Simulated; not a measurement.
# Al2P2O8, a composed functional: a self-consistent calculation at fixed positions

Program: an electronic-structure code (development build), plane waves with its own PAW datasets. The cell matches entry 2012414 of the Crystallography Open Database, at 1.027 times its volume per atom.

## Input

Lengths are in Å, energies in eV and positions fractional. Keys for the starting density, mixing and convergence are left out.

```yaml
crystal:
  lattice:
    - [5.12499281, 0.0, 0.0]
    - [-2.52675472, 4.44722227, 0.0]
    - [0.0, 0.0, 8.37221036]
  atoms:
    - { symbol: Al, position: [0.3515, 0.6324, 0.0625] }
    - { symbol: Al, position: [0.6485, 0.3676, 0.5625] }
    - { symbol: P, position: [0.3152, 0.7015, 0.4368] }
    - { symbol: P, position: [0.6848, 0.2985, 0.9368] }
    - { symbol: O, position: [0.3347, 0.6661, 0.2616] }
    - { symbol: O, position: [0.6653, 0.3339, 0.7616] }
    - { symbol: O, position: [0.537, 0.973, 0.9763] }
    - { symbol: O, position: [0.463, 0.027, 0.4763] }
    - { symbol: O, position: [0.005, 0.443, 0.9851] }
    - { symbol: O, position: [0.995, 0.557, 0.4851] }
    - { symbol: O, position: [0.536, 0.441, 0.0247] }
    - { symbol: O, position: [0.464, 0.559, 0.5247] }
kpoints:
  mp_grid: { grid: [4, 4, 2], shift: [0.5, 0.5, 0.5] }
magnetization:
  spin_polarized: false
scf:
  occupations: { method: fermi_dirac }
  lower_state_search: "off"
hamiltonian:
  pseudopotentials: { kind: paw }
  xc:
    exchange: { pbe: { weight: 1.0, kappa: 0.622, mu: 0.2291 } }
    correlation: lyp
basis:
  ecutwfc: 420
```

## Result

- Free energy: -7144.0113 eV per cell, -595.3343 eV per atom (its zero depends on the PAW datasets)
- Energy extrapolated to zero smearing: -7144.0113 eV per cell
- Valence electrons: 64
- k-points at the start of the run: 8
- Spin: not polarised

Electrons near each atom are the smooth valence density's integral over a sphere (radii in Å: Al 1.40, P 1.39, O 0.95). The spheres may overlap, only waves up to 11 Å⁻¹ are summed, and the values aren't ionic charges.

| Atom | Electrons |
|---|---|
| Al 1 | 5.27 |
| Al 2 | 5.27 |
| P 3 | 10.85 |
| P 4 | 10.85 |
| O 5 | 6.08 |
| O 6 | 6.08 |
| O 7 | 6.08 |
| O 8 | 6.08 |
| O 9 | 6.08 |
| O 10 | 6.08 |
| O 11 | 6.07 |
| O 12 | 6.07 |

Long-wave Fourier components of the smooth valence density, as the integral over the cell of the density times exp(-iG·r), in electrons:

| h k l | d, Å | Re | Im |
|---|---|---|---|
| 1 0 0 | 4.456 | -19.3 | 0.00 |
| 0 1 0 | 4.447 | -18.2 | 0.00 |
| 1 -1 0 | 4.425 | -20.8 | 0.00 |
| 0 0 2 | 4.186 | 25.1 | 5.50 |
| 1 0 1 | 3.933 | -11.1 | 7.54 |
| 1 0 -1 | 3.933 | 11.1 | 7.54 |
| 0 1 1 | 3.928 | 10.7 | -9.07 |
| 0 1 -1 | 3.928 | -10.7 | -9.07 |
| 1 -1 1 | 3.912 | 8.97 | 0.39 |
| 1 -1 -1 | 3.912 | -8.97 | 0.39 |
| 1 0 2 | 3.051 | -4.63 | 0.68 |
| 1 0 -2 | 3.051 | -4.63 | -0.68 |
| 0 1 2 | 3.048 | -4.41 | 2.80 |
| 0 1 -2 | 3.048 | -4.41 | -2.80 |

This state isn't known to be the ground state.
